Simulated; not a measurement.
# AgSb2P12, a composed functional: a self-consistent calculation at fixed positions

Program: an electronic-structure code (development build), plane waves with its own PAW datasets. The cell is a known structure type with other elements put in, at an estimated volume, with no exact symmetry. It was generated, and needn't be a real material.

## Input

Lengths are in Å, energies in eV and positions fractional. Keys for the starting density, mixing and convergence are left out.

```yaml
crystal:
  lattice:
    - [5.79733803, 0.04558123, -0.01333016]
    - [2.57950263, 5.51819371, -0.02580817]
    - [0.16512706, 2.51885437, 9.42577778]
  atoms:
    - { symbol: Ag, position: [0.493845, 0.503193, 0.512262] }
    - { symbol: Sb, position: [0.728301, 0.012387, 0.238372] }
    - { symbol: Sb, position: [0.274064, 0.966323, 0.769447] }
    - { symbol: P, position: [0.353504, 0.234526, 0.228344] }
    - { symbol: P, position: [0.647476, 0.777463, 0.773232] }
    - { symbol: P, position: [0.762522, 0.254165, 0.371742] }
    - { symbol: P, position: [0.230688, 0.76647, 0.626163] }
    - { symbol: P, position: [0.704225, 0.789336, 0.120892] }
    - { symbol: P, position: [0.308396, 0.222713, 0.856001] }
    - { symbol: P, position: [0.788065, 0.234731, 0.063578] }
    - { symbol: P, position: [0.200458, 0.774237, 0.931368] }
    - { symbol: P, position: [0.684849, 0.765515, 0.420664] }
    - { symbol: P, position: [0.296954, 0.232869, 0.574505] }
    - { symbol: P, position: [0.113961, 0.783613, 0.295933] }
    - { symbol: P, position: [0.879934, 0.193151, 0.710838] }
kpoints:
  mp_grid: { grid: [4, 4, 2], shift: [0.0, 0.0, 0.0] }
magnetization:
  spin_polarized: false
scf:
  occupations: { method: fermi_dirac }
  lower_state_search: "off"
hamiltonian:
  pseudopotentials: { kind: paw }
  xc: { exchange: { rpw86: 0.1, slater: 0.9 }, correlation: lyp }
basis:
  ecutwfc: 420
```

## Result

- Free energy: -28587.9699 eV per cell, -1905.8647 eV per atom (its zero depends on the PAW datasets)
- Energy extrapolated to zero smearing: -28587.7905 eV per cell
- Valence electrons: 109
- k-points at the start of the run: 20
- Spin: not polarised

Electrons near each atom are the smooth valence density's integral over a sphere (radii in Å: Ag 1.40, Sb 1.40, P 1.39). The spheres may overlap, only waves up to 11 Å⁻¹ are summed, and the values aren't ionic charges.

| Atom | Electrons |
|---|---|
| Ag 1 | 18.67 |
| Sb 2 | 15.41 |
| Sb 3 | 15.62 |
| P 4 | 4.71 |
| P 5 | 4.80 |
| P 6 | 4.51 |
| P 7 | 4.84 |
| P 8 | 4.64 |
| P 9 | 4.65 |
| P 10 | 4.59 |
| P 11 | 5.02 |
| P 12 | 4.71 |
| P 13 | 4.55 |
| P 14 | 4.64 |
| P 15 | 4.59 |

Long-wave Fourier components of the smooth valence density, as its integral over the cell times exp(-iG·r), in electrons:

| h k l | d, Å | Re | Im |
|---|---|---|---|
| 0 0 1 | 9.435 | -16.3 | 1.78 |
| 0 1 0 | 5.317 | 14.3 | 2.02 |
| 0 1 1 | 5.237 | 15.7 | -0.41 |
| 1 0 0 | 5.208 | -20.8 | -0.46 |
| 1 1 0 | 4.968 | 16.1 | 0.96 |
| 1 0 -1 | 4.759 | -13.0 | 2.06 |
| 0 0 2 | 4.718 | -11.9 | -0.84 |
| 1 1 1 | 4.685 | 12.3 | 2.47 |
| 1 0 1 | 4.383 | 42.0 | -0.53 |
| 0 1 -1 | 4.197 | 20.8 | 0.57 |
| 1 1 -1 | 4.154 | -40.3 | -2.74 |
| 0 1 2 | 4.082 | -39.8 | 2.32 |
| 1 1 2 | 3.699 | 19.1 | -2.43 |
| 1 0 -2 | 3.679 | -15.1 | -2.13 |

This state isn't known to be the ground state.
